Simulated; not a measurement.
# Bi4CoS7, a composed functional: a self-consistent calculation at fixed positions

Program: an electronic-structure code (development build), plane waves with its own PAW datasets. The cell is a known structure type with other elements put in, then strained and with its atoms displaced. It was generated, and needn't be a real material.

## Input

Lengths are in Å, energies in eV and positions fractional. Keys for the starting density, mixing and convergence are left out.

```yaml
crystal:
  lattice:
    - [0.04793, 3.984881, -0.000603]
    - [6.352041, -1.915365, 0.012129]
    - [2.912364, 0.037202, -11.322934]
  atoms:
    - { symbol: Bi, position: [0.115614, 0.233487, 0.073314] }
    - { symbol: Bi, position: [0.900722, 0.748854, 0.921466] }
    - { symbol: Bi, position: [0.332283, 0.643369, 0.34273] }
    - { symbol: Bi, position: [0.700558, 0.367919, 0.66233] }
    - { symbol: Co, position: [0.013892, 0.988745, 0.497895] }
    - { symbol: S, position: [0.968335, 0.950882, 0.297196] }
    - { symbol: S, position: [0.051892, 0.073622, 0.683014] }
    - { symbol: S, position: [0.236181, 0.50535, 0.854234] }
    - { symbol: S, position: [0.760526, 0.500676, 0.149614] }
    - { symbol: S, position: [0.399396, 0.720136, 0.544238] }
    - { symbol: S, position: [0.651519, 0.293703, 0.450026] }
    - { symbol: S, position: [0.508589, 0.990705, 0.004643] }
kpoints:
  mp_grid: { grid: [5, 3, 2], shift: [0.0, 0.0, 0.0] }
magnetization:
  spin_polarized: false
scf:
  occupations: { method: fermi_dirac, width: 0.0146 }
  lower_state_search: "off"
hamiltonian:
  pseudopotentials: { kind: paw }
  xc: { exchange: r2scan, correlation: pbe }
basis:
  ecutwfc: 500
```

## Result

- Free energy: -61112.7885 eV per cell, -5092.7324 eV per atom (its zero depends on the PAW datasets)
- Energy extrapolated to zero smearing: -61112.7874 eV per cell
- Valence electrons: 119
- k-points at the start of the run: 16
- Spin: not polarised

Electrons near each atom are the smooth valence density's integral over a sphere (radii in Å: Bi 1.40, Co 1.39, S 1.32). The spheres may overlap, only waves up to 11 Å⁻¹ are summed, and the values aren't ionic charges.

| Atom | Electrons |
|---|---|
| Bi 1 | 12.59 |
| Bi 2 | 12.60 |
| Bi 3 | 12.61 |
| Bi 4 | 12.58 |
| Co 5 | 16.20 |
| S 6 | 5.34 |
| S 7 | 5.34 |
| S 8 | 5.35 |
| S 9 | 5.25 |
| S 10 | 5.34 |
| S 11 | 5.25 |
| S 12 | 5.34 |

Long-wave Fourier components of the smooth valence density, as its integral over the cell times exp(-iG·r), in electrons:

| h k l | d, Å | Re | Im |
|---|---|---|---|
| 0 0 1 | 11.328 | -8.97 | -0.29 |
| 0 1 0 | 6.177 | 2.62 | 1.60 |
| 0 1 1 | 6.093 | -2.80 | -2.90 |
| 0 0 2 | 5.664 | 22.0 | 0.33 |
| 0 1 -1 | 4.934 | -12.6 | 0.70 |
| 0 1 2 | 4.809 | -10.3 | 0.02 |
| 1 0 0 | 3.818 | 20.0 | -0.61 |
| 0 0 3 | 3.776 | 6.28 | -0.45 |
| 1 -1 0 | 3.766 | 16.9 | -2.01 |
| 0 1 -2 | 3.739 | 45.3 | 2.32 |
| 1 0 1 | 3.705 | -8.59 | 1.41 |
| 1 -1 -1 | 3.657 | -13.5 | 2.15 |
| 0 1 3 | 3.648 | -31.7 | -2.58 |
| 1 0 -1 | 3.537 | 13.0 | -1.51 |

This state isn't known to be the ground state.
